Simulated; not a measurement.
# AlB2H2, r2SCAN: a self-consistent calculation at fixed positions

Program: an electronic-structure code (development build), plane waves with its own PAW datasets. The cell is a known structure type with other elements put in, then strained and with its atoms displaced. It was generated, and needn't be a real material.

## Input

Lengths are in Å, energies in eV and positions fractional. Keys for the starting density, mixing and convergence are left out.

```yaml
crystal:
  lattice:
    - [2.740456, 0.026559, 0.044624]
    - [1.320044, -5.189607, 0.147067]
    - [-0.043892, 0.064941, -2.764312]
  atoms:
    - { symbol: Al, position: [0.959747, 0.965473, 0.050457] }
    - { symbol: B, position: [0.207956, 0.566542, 0.992249] }
    - { symbol: B, position: [0.807961, 0.395552, 0.983833] }
    - { symbol: H, position: [0.351683, 0.303387, 0.539875] }
    - { symbol: H, position: [0.629306, 0.707204, 0.492887] }
kpoints:
  mp_grid: { grid: [7, 4, 6], shift: [0.0, 0.5, 0.5] }
magnetization:
  spin_polarized: false
scf:
  occupations: { method: gaussian, width: 0.1858 }
  lower_state_search: "off"
hamiltonian:
  pseudopotentials: { kind: paw }
  xc: r2scan
basis:
  ecutwfc: 500
```

## Result

- Free energy: -879.5185 eV per cell, -175.9037 eV per atom (its zero depends on the PAW datasets)
- Energy extrapolated to zero smearing: -879.5068 eV per cell
- Valence electrons: 11
- k-points at the start of the run: 84
- Spin: not polarised

Electrons near each atom are the smooth valence density's integral over a sphere (radii in Å: Al 1.40, B 1.15, H 0.66). The spheres may overlap, only waves up to 11 Å⁻¹ are summed, and the values aren't ionic charges.

| Atom | Electrons |
|---|---|
| Al 1 | 2.28 |
| B 2 | 3.22 |
| B 3 | 3.12 |
| H 4 | 0.52 |
| H 5 | 0.52 |

Long-wave Fourier components of the smooth valence density, as its integral over the cell times exp(-iG·r), in electrons:

| h k l | d, Å | Re | Im |
|---|---|---|---|
| 0 1 0 | 5.198 | -2.77 | -0.06 |
| 0 0 1 | 2.761 | 1.80 | 0.20 |
| 1 0 0 | 2.662 | 0.24 | -0.03 |
| 1 1 0 | 2.635 | 0.07 | 0.13 |
| 0 2 0 | 2.599 | 0.19 | 0.35 |
| 0 1 -1 | 2.488 | -1.59 | -0.01 |
| 0 1 1 | 2.391 | -1.14 | -0.34 |
| 1 -1 0 | 2.171 | -0.26 | 0.24 |
| 1 2 0 | 2.128 | -0.03 | -0.23 |
| 1 1 -1 | 1.949 | 0.59 | 0.00 |
| 0 2 -1 | 1.939 | 1.01 | -0.06 |
| 1 0 -1 | 1.935 | 0.64 | -0.08 |
| 1 0 1 | 1.898 | 0.68 | -0.04 |
| 1 1 1 | 1.866 | 0.33 | 0.00 |

This state isn't known to be the ground state.
